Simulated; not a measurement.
# Sr4F4Bi4S8, PBE: a self-consistent calculation at fixed positions

Program: an electronic-structure code (development build), plane waves with its own PAW datasets. The cell is strained, with displaced atoms. It was generated, and needn't be a real material.

## Input

Lengths are in Å, energies in eV and positions fractional. Keys for the starting density, mixing and convergence are left out.

```yaml
crystal:
  lattice:
    - [8.155961, -0.000455, 0.000385]
    - [-0.000228, 4.078179, 0.001343]
    - [4.078632, 0.004319, 13.80272]
  atoms:
    - { symbol: Sr, position: [0.078159, 0.185181, 0.104496] }
    - { symbol: Sr, position: [0.589882, 0.303808, 0.103036] }
    - { symbol: Sr, position: [0.423211, 0.734833, 0.914567] }
    - { symbol: Sr, position: [0.922952, 0.78357, 0.889184] }
    - { symbol: F, position: [0.390641, 0.191588, 0.976176] }
    - { symbol: F, position: [0.880584, 0.319054, 0.011143] }
    - { symbol: F, position: [0.118819, 0.764631, 0.005318] }
    - { symbol: F, position: [0.63236, 0.740011, 0.983963] }
    - { symbol: Bi, position: [0.307216, 0.175756, 0.623868] }
    - { symbol: Bi, position: [0.819089, 0.243623, 0.619743] }
    - { symbol: Bi, position: [0.182288, 0.80981, 0.376437] }
    - { symbol: Bi, position: [0.68674, 0.726619, 0.379188] }
    - { symbol: S, position: [0.439903, 0.199959, 0.378409] }
    - { symbol: S, position: [0.923432, 0.2605, 0.361123] }
    - { symbol: S, position: [0.050723, 0.797256, 0.608341] }
    - { symbol: S, position: [0.568356, 0.701901, 0.616268] }
    - { symbol: S, position: [0.26591, 0.211298, 0.796102] }
    - { symbol: S, position: [0.684633, 0.229522, 0.816667] }
    - { symbol: S, position: [0.285663, 0.775805, 0.176039] }
    - { symbol: S, position: [0.777171, 0.704389, 0.199912] }
kpoints:
  mp_grid: { grid: [3, 5, 2], shift: [0.0, 0.5, 0.0] }
magnetization:
  spin_polarized: false
scf:
  occupations: { method: methfessel_paxton, width: 0.025 }
  lower_state_search: "off"
hamiltonian:
  pseudopotentials: { kind: paw }
  xc: pbe
basis:
  ecutwfc: 420
```

## Result

- Free energy: -74234.3118 eV per cell, -3711.7156 eV per atom (its zero depends on the PAW datasets)
- Energy extrapolated to zero smearing: -74234.3118 eV per cell
- Valence electrons: 176
- k-points at the start of the run: 16
- Spin: not polarised

Electrons near each atom are the smooth valence density's integral over a sphere (radii in Å: Sr 1.40, F 0.96, Bi 1.40, S 1.32). The spheres may overlap, only waves up to 11 Å⁻¹ are summed, and the values aren't ionic charges.

| Atom | Electrons |
|---|---|
| Sr 1 | 8.13 |
| Sr 2 | 8.04 |
| Sr 3 | 8.34 |
| Sr 4 | 7.99 |
| F 5 | 6.78 |
| F 6 | 6.72 |
| F 7 | 6.74 |
| F 8 | 6.76 |
| Bi 9 | 12.73 |
| Bi 10 | 12.64 |
| Bi 11 | 12.59 |
| Bi 12 | 12.71 |
| S 13 | 5.26 |
| S 14 | 5.24 |
| S 15 | 5.32 |
| S 16 | 5.21 |
| S 17 | 5.34 |
| S 18 | 5.26 |
| S 19 | 5.29 |
| S 20 | 5.37 |

Long-wave Fourier components of the smooth valence density, as the integral over the cell of the density times exp(-iG·r), in electrons:

| h k l | d, Å | Re | Im |
|---|---|---|---|
| 0 0 1 | 13.803 | 8.48 | -0.39 |
| 1 0 1 | 7.822 | -0.71 | -3.58 |
| 1 0 0 | 7.822 | -1.43 | 1.75 |
| 0 0 2 | 6.901 | 23.8 | 0.93 |
| 1 0 2 | 6.104 | -1.80 | -5.13 |
| 1 0 -1 | 6.103 | -3.56 | 3.18 |
| 0 0 3 | 4.601 | 40.1 | 4.05 |
| 1 0 3 | 4.572 | -1.00 | -3.11 |
| 1 0 -2 | 4.572 | 1.02 | 5.34 |
| 0 1 0 | 4.078 | 10.0 | 1.76 |
| 2 0 1 | 4.078 | -0.87 | 0.82 |
| 0 1 1 | 3.912 | 11.5 | 5.10 |
| 2 0 2 | 3.911 | 16.8 | -0.11 |
| 2 0 0 | 3.911 | -15.9 | 0.44 |

This state isn't known to be the ground state.
